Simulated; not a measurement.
# Cr2Sb2, PBEsol +U: a self-consistent calculation at fixed positions

Program: an electronic-structure code (development build), plane waves with its own PAW datasets. The cell is a known structure type with other elements put in, at an estimated volume. It was generated, and needn't be a real material.

## Input

Lengths are in Å, energies in eV and positions fractional. Keys for the starting density, mixing and convergence are left out.

```yaml
crystal:
  lattice:
    - [5.64414193, 2.82207097, 2.82207097]
    - [2.82207097, 5.64414193, 2.82207097]
    - [2.82207097, 2.82207097, 5.64414193]
  atoms:
    - { symbol: Cr, position: [0.0, 0.0, 0.0], spin: 3.0 }
    - { symbol: Cr, position: [0.5, 0.5, 0.5], spin: -3.0 }
    - { symbol: Sb, position: [0.25, 0.25, 0.25] }
    - { symbol: Sb, position: [0.75, 0.75, 0.75] }
kpoints:
  mp_grid: { grid: [5, 5, 5], shift: [0.5, 0.5, 0.5] }
magnetization:
  spin_polarized: true
scf:
  occupations: { method: fermi_dirac }
hamiltonian:
  pseudopotentials: { kind: paw }
  xc: pbesol
  hubbard:
    projectors: all-electron-ortho-atomic
    sites: [{ species: Cr, l: d, u_eff: 3.56 }]
basis:
  ecutwfc: 420
```

## Result

- Free energy: -19509.6356 eV per cell, -4877.4089 eV per atom (its zero depends on the PAW datasets)
- Energy extrapolated to zero smearing: -19509.6037 eV per cell
- Valence electrons: 58
- k-points at the start of the run: 19
- Spin: collinear
- Total spin moment of the cell: about 0.0 μB

Electrons near each atom are the smooth valence density's integral over a sphere (radii in Å: Cr 1.40, Sb 1.40). The spheres may overlap, only waves up to 11 Å⁻¹ are summed, and the values aren't ionic charges. The spin moments are the program's own, from other spheres that don't overlap.

| Atom | Electrons | Spin moment, μB |
|---|---|---|
| Cr 1 | 13.05 | 3.91 |
| Cr 2 | 13.05 | -3.91 |
| Sb 3 | 13.19 | 0.00 |
| Sb 4 | 13.19 | 0.00 |

Long-wave Fourier components of the smooth valence density, as the integral over the cell of the density times exp(-iG·r), in electrons:

| h k l | d, Å | Re | Im |
|---|---|---|---|
| 2 2 2 | 3.259 | 0.80 | 0.00 |
| 0 1 1 | 3.259 | 0.77 | 0.00 |
| 1 1 0 | 3.259 | 0.77 | 0.00 |
| 1 0 1 | 3.259 | 0.77 | 0.00 |
| 1 2 1 | 2.822 | 34.8 | 0.00 |
| 1 1 2 | 2.822 | 34.8 | 0.00 |
| 2 1 1 | 2.822 | 34.8 | 0.00 |
| 3 3 2 | 1.996 | 25.0 | 0.00 |
| 2 3 3 | 1.996 | 25.0 | 0.00 |
| 3 2 3 | 1.996 | 25.0 | 0.00 |
| 0 1 -1 | 1.996 | 25.0 | 0.00 |
| 1 -1 0 | 1.996 | 25.0 | 0.00 |
| 1 0 -1 | 1.996 | 25.0 | 0.00 |
| 3 4 3 | 1.702 | 1.62 | 0.00 |

This state isn't known to be the ground state.
